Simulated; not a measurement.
# CsBr6Bi, HSE06: a self-consistent calculation at fixed positions

Program: an electronic-structure code (development build), plane waves with its own PAW datasets. The cell is a known structure type with other elements put in, at an estimated volume. It was generated, and needn't be a real material.

## Input

Lengths are in Å, energies in eV and positions fractional. Keys for the starting density, mixing and convergence are left out.

```yaml
crystal:
  lattice:
    - [4.874044, 2.814026, 3.390319]
    - [-4.874044, 2.814026, 3.390319]
    - [0.0, -5.628064, 3.390319]
  atoms:
    - { symbol: Cs, position: [0.5, 0.5, 0.5] }
    - { symbol: Br, position: [0.716, 0.789, 0.103] }
    - { symbol: Br, position: [0.103, 0.716, 0.789] }
    - { symbol: Br, position: [0.789, 0.103, 0.716] }
    - { symbol: Br, position: [0.284, 0.211, 0.897] }
    - { symbol: Br, position: [0.897, 0.284, 0.211] }
    - { symbol: Br, position: [0.211, 0.897, 0.284] }
    - { symbol: Bi, position: [0.0, 0.0, 0.0] }
kpoints:
  mp_grid: { grid: [2, 2, 2], shift: [0, 0, 0] }
magnetization:
  spin_polarized: false
scf:
  occupations: { method: gaussian, width: 0.0989 }
hamiltonian:
  pseudopotentials: { kind: paw }
  xc: hse06
basis:
  ecutwfc: 420
```

## Result

The hybrid ran on the mesh above. Its free energy and density were then corrected to a 3×3×3 mesh, by adding the change that a PBE run showed between the two meshes.

- Free energy: -34788.8075 eV per cell, -4348.6009 eV per atom (its zero depends on the PAW datasets)
- Valence electrons: 66
- k-points at the start of the run: 4
- Spin: not polarised

Electrons near each atom are the smooth valence density's integral over a sphere (radii in Å: Cs 1.40, Br 1.40, Bi 1.40). The spheres may overlap, only waves up to 11 Å⁻¹ are summed, and the values aren't ionic charges.

| Atom | Electrons |
|---|---|
| Cs 1 | 6.68 |
| Br 2 | 6.24 |
| Br 3 | 6.24 |
| Br 4 | 6.24 |
| Br 5 | 6.24 |
| Br 6 | 6.24 |
| Br 7 | 6.24 |
| Bi 8 | 13.36 |

Long-wave Fourier components of the smooth valence density, as its integral over the cell times exp(-iG·r), in electrons:

| h k l | d, Å | Re | Im |
|---|---|---|---|
| 0 1 0 | 6.496 | 15.5 | 0.00 |
| 0 0 1 | 6.496 | 15.5 | 0.00 |
| 1 0 0 | 6.496 | 15.5 | 0.00 |
| 0 1 -1 | 4.874 | 14.1 | 0.00 |
| 1 0 -1 | 4.874 | 14.1 | 0.00 |
| 1 -1 0 | 4.874 | 14.1 | 0.00 |
| 0 1 1 | 4.356 | 17.3 | 0.00 |
| 1 0 1 | 4.356 | 17.3 | 0.00 |
| 1 1 0 | 4.356 | 17.3 | 0.00 |
| 1 -1 -1 | 3.899 | 10.1 | 0.00 |
| 1 1 -1 | 3.899 | 10.1 | 0.00 |
| 1 -1 1 | 3.899 | 10.1 | 0.00 |
| 1 1 1 | 3.390 | -11.3 | 0.00 |
| 0 2 0 | 3.248 | 1.89 | 0.00 |

This state isn't known to be the ground state.
